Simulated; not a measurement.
# Nd2Pd2K2O6, a composed functional: a self-consistent calculation at fixed positions

Program: an electronic-structure code (development build), plane waves with its own PAW datasets. The cell is a slab in vacuum. It was generated, and needn't be a real material.

## Input

Lengths are in Å, energies in eV and positions fractional. Keys for the starting density, mixing and convergence are left out.

```yaml
crystal:
  lattice:
    - [7.212819, 0.0, 0.0]
    - [-0.999343, -3.828095, 0.0]
    - [0.0, 0.0, 23.5395282]
  atoms:
    - { symbol: Nd, position: [0.468075, 0.697325, 0.47830703] }
    - { symbol: Nd, position: [0.907243, 0.375355, 0.50648055] }
    - { symbol: Pd, position: [0.238353, 0.05923, 0.56237693] }
    - { symbol: Pd, position: [0.097502, 0.019027, 0.42696741] }
    - { symbol: K, position: [0.726183, 0.367114, 0.36109475] }
    - { symbol: K, position: [0.629451, 0.734665, 0.63890525] }
    - { symbol: O, position: [0.785247, 0.910794, 0.45265887] }
    - { symbol: O, position: [0.547132, 0.260146, 0.53162188] }
    - { symbol: O, position: [0.076336, 0.521751, 0.43096996] }
    - { symbol: O, position: [0.254839, 0.573453, 0.55370259] }
    - { symbol: O, position: [0.368479, 0.091556, 0.40824032] }
    - { symbol: O, position: [0.935465, 0.973809, 0.57621096] }
kpoints:
  mp_grid: { grid: [3, 5, 1], shift: [0.0, 0.0, 0.0] }
magnetization:
  spin_polarized: false
scf:
  occupations: { method: fermi_dirac }
  lower_state_search: "off"
hamiltonian:
  pseudopotentials: { kind: paw }
  xc:
    exchange: { pbe: { weight: 1.0, kappa: 0.762, mu: 0.2745 } }
    correlation: { pbe: { weight: 1.0, beta: 0.0324 } }
efield:
  axis: 3
  dipole_correction: true
basis:
  ecutwfc: 420
```

## Result

- Free energy: -35432.0280 eV per cell, -2952.6690 eV per atom (its zero depends on the PAW datasets)
- Energy extrapolated to zero smearing: -35431.4827 eV per cell
- Valence electrons: 118
- k-points at the start of the run: 8
- Spin: not polarised

Electrons near each atom are the smooth valence density's integral over a sphere (radii in Å: Nd 1.40, Pd 1.40, K 1.40, O 0.95). The spheres may overlap, only waves up to 11 Å⁻¹ are summed, and the values aren't ionic charges.

| Atom | Electrons |
|---|---|
| Nd 1 | 11.55 |
| Nd 2 | 11.67 |
| Pd 3 | 17.42 |
| Pd 4 | 17.64 |
| K 5 | 7.82 |
| K 6 | 7.80 |
| O 7 | 5.66 |
| O 8 | 5.60 |
| O 9 | 5.74 |
| O 10 | 5.69 |
| O 11 | 5.58 |
| O 12 | 5.55 |

Long-wave Fourier components of the smooth valence density, as its integral over the cell times exp(-iG·r), in electrons:

| h k l | d, Å | Re | Im |
|---|---|---|---|
| 0 0 1 | 23.540 | -104 | -4.01 |
| 0 0 2 | 11.770 | 70.6 | 6.42 |
| 0 0 3 | 7.846 | -32.1 | -6.20 |
| 1 0 0 | 6.979 | 8.66 | -11.7 |
| 1 0 1 | 6.691 | -7.43 | 7.66 |
| 1 0 -1 | 6.691 | -10.8 | 18.9 |
| 1 0 2 | 6.003 | 6.04 | -6.65 |
| 1 0 -2 | 6.003 | 12.1 | -23.8 |
| 0 0 4 | 5.885 | 2.62 | 3.40 |
| 1 0 3 | 5.215 | -1.77 | 3.91 |
| 1 0 -3 | 5.215 | -10.2 | 20.0 |
| 0 0 5 | 4.708 | 12.7 | 0.88 |
| 1 0 4 | 4.499 | -6.98 | 4.69 |
| 1 0 -4 | 4.499 | 4.37 | -6.07 |

This state isn't known to be the ground state.
